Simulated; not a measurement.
# P3Ag3Ca3, r2SCAN: a self-consistent calculation at fixed positions

Program: an electronic-structure code (development build), plane waves with its own PAW datasets. The cell matches entry 7209300 of the Crystallography Open Database, at 1.038 times its volume per atom.

## Input

Lengths are in Å, energies in eV and positions fractional. Keys for the starting density, mixing and convergence are left out.

```yaml
crystal:
  lattice:
    - [7.134047, 0.0, 0.0]
    - [-3.567023, 6.178267, 0.0]
    - [0.0, 0.0, 4.226758]
  atoms:
    - { symbol: P, position: [0.3333, 0.6667, 0.0] }
    - { symbol: P, position: [0.6667, 0.3333, 0.0] }
    - { symbol: Ag, position: [0.2505, 0.0, 0.0] }
    - { symbol: Ag, position: [0.7495, 0.7495, 0.0] }
    - { symbol: Ag, position: [0.0, 0.2505, 0.0] }
    - { symbol: Ca, position: [0.5871, 0.0, 0.5] }
    - { symbol: Ca, position: [0.4129, 0.4129, 0.5] }
    - { symbol: Ca, position: [0.0, 0.5871, 0.5] }
    - { symbol: P, position: [0.0, 0.0, 0.5] }
kpoints:
  mp_grid: { grid: [3, 3, 4], shift: [0.0, 0.0, 0.0] }
magnetization:
  spin_polarized: false
scf:
  occupations: { method: fermi_dirac, width: 0.0198 }
  lower_state_search: "off"
hamiltonian:
  pseudopotentials: { kind: paw }
  xc: r2scan
basis:
  ecutwfc: 500
```

## Result

- Free energy: -30562.1204 eV per cell, -3395.7912 eV per atom (its zero depends on the PAW datasets)
- Energy extrapolated to zero smearing: -30562.1204 eV per cell
- Valence electrons: 102
- k-points at the start of the run: 12
- Spin: not polarised

Electrons near each atom are the smooth valence density's integral over a sphere (radii in Å: P 1.39, Ag 1.40, Ca 1.40). The spheres may overlap, only waves up to 11 Å⁻¹ are summed, and the values aren't ionic charges.

| Atom | Electrons |
|---|---|
| P 1 | 4.50 |
| P 2 | 4.50 |
| Ag 3 | 18.08 |
| Ag 4 | 18.08 |
| Ag 5 | 18.08 |
| Ca 6 | 8.44 |
| Ca 7 | 8.44 |
| Ca 8 | 8.44 |
| P 9 | 4.47 |

Long-wave Fourier components of the smooth valence density, as its integral over the cell times exp(-iG·r), in electrons:

| h k l | d, Å | Re | Im |
|---|---|---|---|
| 1 0 0 | 6.178 | 11.0 | 0.00 |
| 0 1 0 | 6.178 | 11.0 | 0.00 |
| 1 -1 0 | 6.178 | 11.0 | 0.00 |
| 0 0 1 | 4.227 | 27.7 | 0.00 |
| 1 1 0 | 3.567 | -14.6 | -16.0 |
| 1 -2 0 | 3.567 | -14.6 | -16.0 |
| 2 -1 0 | 3.567 | -14.6 | 16.0 |
| 1 0 1 | 3.489 | 13.4 | 0.00 |
| 1 0 -1 | 3.489 | 13.4 | 0.00 |
| 0 1 1 | 3.489 | 13.4 | 0.00 |
| 0 1 -1 | 3.489 | 13.4 | 0.00 |
| 1 -1 1 | 3.489 | 13.4 | 0.00 |
| 1 -1 -1 | 3.489 | 13.4 | 0.00 |
| 2 0 0 | 3.089 | -2.04 | 0.00 |

This state isn't known to be the ground state.
